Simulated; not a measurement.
# TiRb2F6, PBE: a self-consistent calculation at fixed positions

Program: an electronic-structure code (development build), plane waves with its own PAW datasets. The cell is a known structure type with other elements put in, then strained and with its atoms displaced. It was generated, and needn't be a real material.

## Input

Lengths are in Å, energies in eV and positions fractional. Keys for the starting density, mixing and convergence are left out.

```yaml
crystal:
  lattice:
    - [6.075781, 0.096973, 0.013484]
    - [-2.953909, 5.216258, 0.05486]
    - [0.01086, 0.05729, 5.048106]
  atoms:
    - { symbol: Ti, position: [0.034551, 0.025963, 0.994954] }
    - { symbol: Rb, position: [0.671122, 0.348217, 0.292627] }
    - { symbol: Rb, position: [0.324376, 0.673013, 0.716268] }
    - { symbol: F, position: [0.160293, 0.882272, 0.199725] }
    - { symbol: F, position: [0.140281, 0.301736, 0.200143] }
    - { symbol: F, position: [0.696893, 0.874865, 0.21662] }
    - { symbol: F, position: [0.858954, 0.162363, 0.792792] }
    - { symbol: F, position: [0.28496, 0.14662, 0.762534] }
    - { symbol: F, position: [0.850695, 0.707459, 0.769623] }
kpoints:
  mp_grid: { grid: [4, 4, 4], shift: [0.5, 0.0, 0.0] }
magnetization:
  spin_polarized: false
scf:
  occupations: { method: fermi_dirac }
  lower_state_search: "off"
hamiltonian:
  pseudopotentials: { kind: paw }
  xc: pbe
basis:
  ecutwfc: 420
```

## Result

- Free energy: -13896.4978 eV per cell, -1544.0553 eV per atom (its zero depends on the PAW datasets)
- Energy extrapolated to zero smearing: -13896.4978 eV per cell
- Valence electrons: 72
- k-points at the start of the run: 32
- Spin: not polarised

Electrons near each atom are the smooth valence density's integral over a sphere (radii in Å: Ti 1.40, Rb 1.40, F 0.96). The spheres may overlap, only waves up to 11 Å⁻¹ are summed, and the values aren't ionic charges.

| Atom | Electrons |
|---|---|
| Ti 1 | 12.68 |
| Rb 2 | 7.44 |
| Rb 3 | 7.44 |
| F 4 | 6.76 |
| F 5 | 6.73 |
| F 6 | 6.67 |
| F 7 | 6.71 |
| F 8 | 6.75 |
| F 9 | 6.67 |

Long-wave Fourier components of the smooth valence density, as its integral over the cell times exp(-iG·r), in electrons:

| h k l | d, Å | Re | Im |
|---|---|---|---|
| 1 0 0 | 5.334 | 15.4 | -2.34 |
| 0 1 0 | 5.262 | 15.6 | -2.63 |
| 1 -1 0 | 5.189 | 14.1 | 0.12 |
| 0 0 1 | 5.047 | 14.8 | 0.91 |
| 1 0 1 | 3.694 | 14.0 | -0.83 |
| 0 1 1 | 3.685 | 9.84 | -2.54 |
| 1 0 -1 | 3.639 | 10.2 | -3.99 |
| 1 -1 -1 | 3.633 | 10.8 | 0.79 |
| 1 -1 1 | 3.603 | 10.4 | 1.89 |
| 0 1 -1 | 3.601 | 13.6 | -1.05 |
| 1 1 0 | 3.080 | 5.67 | -5.25 |
| 2 -1 0 | 3.037 | 5.61 | -2.27 |
| 1 -2 0 | 2.997 | 5.84 | 1.02 |
| 2 0 0 | 2.667 | -12.6 | -3.62 |

This state isn't known to be the ground state.
